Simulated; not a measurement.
# Ce2Sb2, r2SCAN: a self-consistent calculation at fixed positions

Program: an electronic-structure code (development build), plane waves with its own PAW datasets. The cell is strained, with displaced atoms. It was generated, and needn't be a real material.

## Input

Lengths are in Å, energies in eV and positions fractional. Keys for the starting density, mixing and convergence are left out.

```yaml
crystal:
  lattice:
    - [-3.222138, 6.441513, 3.219663]
    - [3.216582, -9.9e-05, 3.214305]
    - [3.21816, 3.219607, -0.001678]
  atoms:
    - { symbol: Ce, position: [0.000632, 0.988224, 0.987856] }
    - { symbol: Ce, position: [0.498166, 0.499103, 0.996571] }
    - { symbol: Sb, position: [0.251057, 0.759999, 0.498748] }
    - { symbol: Sb, position: [0.751423, 0.24499, 0.511204] }
kpoints:
  mp_grid: { grid: [3, 5, 5], shift: [0.0, 0.0, 0.5] }
magnetization:
  spin_polarized: false
scf:
  occupations: { method: cold, width: 0.0105 }
  lower_state_search: standard
hamiltonian:
  pseudopotentials: { kind: paw }
  xc: r2scan
basis:
  ecutwfc: 500
```

## Result

- Free energy: -26182.3263 eV per cell, -6545.5816 eV per atom (its zero depends on the PAW datasets)
- Energy extrapolated to zero smearing: -26182.3262 eV per cell
- Valence electrons: 54
- k-points at the start of the run: 38
- Spin: not polarised

Electrons near each atom are the smooth valence density's integral over a sphere (radii in Å: Ce 1.40, Sb 1.40). The spheres may overlap, only waves up to 11 Å⁻¹ are summed, and the values aren't ionic charges.

| Atom | Electrons |
|---|---|
| Ce 1 | 9.23 |
| Ce 2 | 9.23 |
| Sb 3 | 13.28 |
| Sb 4 | 13.27 |

Long-wave Fourier components of the smooth valence density, as its integral over the cell times exp(-iG·r), in electrons:

| h k l | d, Å | Re | Im |
|---|---|---|---|
| 1 0 0 | 7.438 | 0.03 | -0.15 |
| 1 0 1 | 3.883 | -0.89 | 0.29 |
| 0 1 1 | 3.880 | -0.24 | 0.81 |
| 0 1 0 | 3.878 | 1.01 | 0.43 |
| 2 0 0 | 3.719 | -8.75 | 0.42 |
| 0 0 1 | 3.717 | -8.75 | 1.26 |
| 1 -1 0 | 3.715 | -8.74 | -0.61 |
| 1 1 1 | 3.715 | -8.79 | 2.29 |
| 2 0 1 | 3.220 | 28.9 | -0.32 |
| 1 -1 -1 | 3.219 | 28.8 | -0.10 |
| 1 1 0 | 3.216 | 28.8 | -0.01 |
| 1 0 -1 | 2.954 | 0.66 | -0.30 |
| 2 -1 0 | 2.954 | -0.89 | -0.44 |
| 2 1 1 | 2.953 | 0.06 | 0.41 |

This state isn't known to be the ground state.
